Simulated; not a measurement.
# BOCl3, a composed functional: a self-consistent calculation at fixed positions

Program: an electronic-structure code (development build), plane waves with its own PAW datasets. The system is an isolated atom, molecule or cluster in a periodic box.

## Input

Lengths are in Å, energies in eV and positions fractional. Keys for the starting density, mixing and convergence are left out.

```yaml
crystal:
  lattice:
    - [14.598344, 0.0, 0.0]
    - [0.0, 13.145045, 0.0]
    - [0.0, 0.0, 15.391148]
  atoms:
    - { symbol: B, position: [0.505528072, 0.491240616, 0.51247616] }
    - { symbol: O, position: [0.554218789, 0.44137818, 0.43897798] }
    - { symbol: Cl, position: [0.558824032, 0.474380082, 0.623034223] }
    - { symbol: Cl, position: [0.397437955, 0.55862182, 0.506651923] }
    - { symbol: Cl, position: [0.602562045, 0.53671552, 0.376965777] }
kpoints:
  mp_grid: { grid: [1, 1, 1], shift: [0, 0, 0] }
magnetization:
  spin_polarized: false
scf:
  occupations: { method: fermi_dirac }
hamiltonian:
  pseudopotentials: { kind: paw }
  xc:
    exchange: pbe
    correlation: pbe
    exx: { coeff: 0.34, omega: 0.157 }
basis:
  ecutwfc: 420
```

## Result

- Free energy: -3964.9415 eV per cell, -792.9883 eV per atom (its zero depends on the PAW datasets)
- Valence electrons: 30
- k-points at the start of the run: 1
- Spin: not polarised

Electrons near each atom are the smooth valence density's integral over a sphere (radii in Å: B 1.15, O 0.95, Cl 1.28). The spheres may overlap, only waves up to 11 Å⁻¹ are summed, and the values aren't ionic charges.

| Atom | Electrons |
|---|---|
| B 1 | 3.29 |
| O 2 | 5.74 |
| Cl 3 | 6.25 |
| Cl 4 | 6.29 |
| Cl 5 | 6.29 |

Long-wave Fourier components of the smooth valence density, as its integral over the cell times exp(-iG·r), in electrons:

| h k l | d, Å | Re | Im |
|---|---|---|---|
| 0 0 1 | 15.391 | -24.9 | -1.67 |
| 1 0 0 | 14.598 | -25.6 | 4.54 |
| 0 1 0 | 13.145 | -27.8 | 0.55 |
| 1 0 1 | 10.592 | 23.2 | -1.54 |
| 1 0 -1 | 10.592 | 19.3 | -3.51 |
| 0 1 1 | 9.996 | 23.9 | 0.92 |
| 0 1 -1 | 9.996 | 22.2 | -2.02 |
| 1 1 0 | 9.768 | 25.4 | -4.34 |
| 1 -1 0 | 9.768 | 22.1 | -4.44 |
| 1 1 1 | 8.248 | -23.9 | 2.31 |
| 1 1 -1 | 8.248 | -19.0 | 2.71 |
| 1 -1 1 | 8.248 | -19.2 | 1.01 |
| 1 -1 -1 | 8.248 | -16.9 | 3.94 |
| 0 0 2 | 7.696 | 13.1 | 2.98 |

This state isn't known to be the ground state.
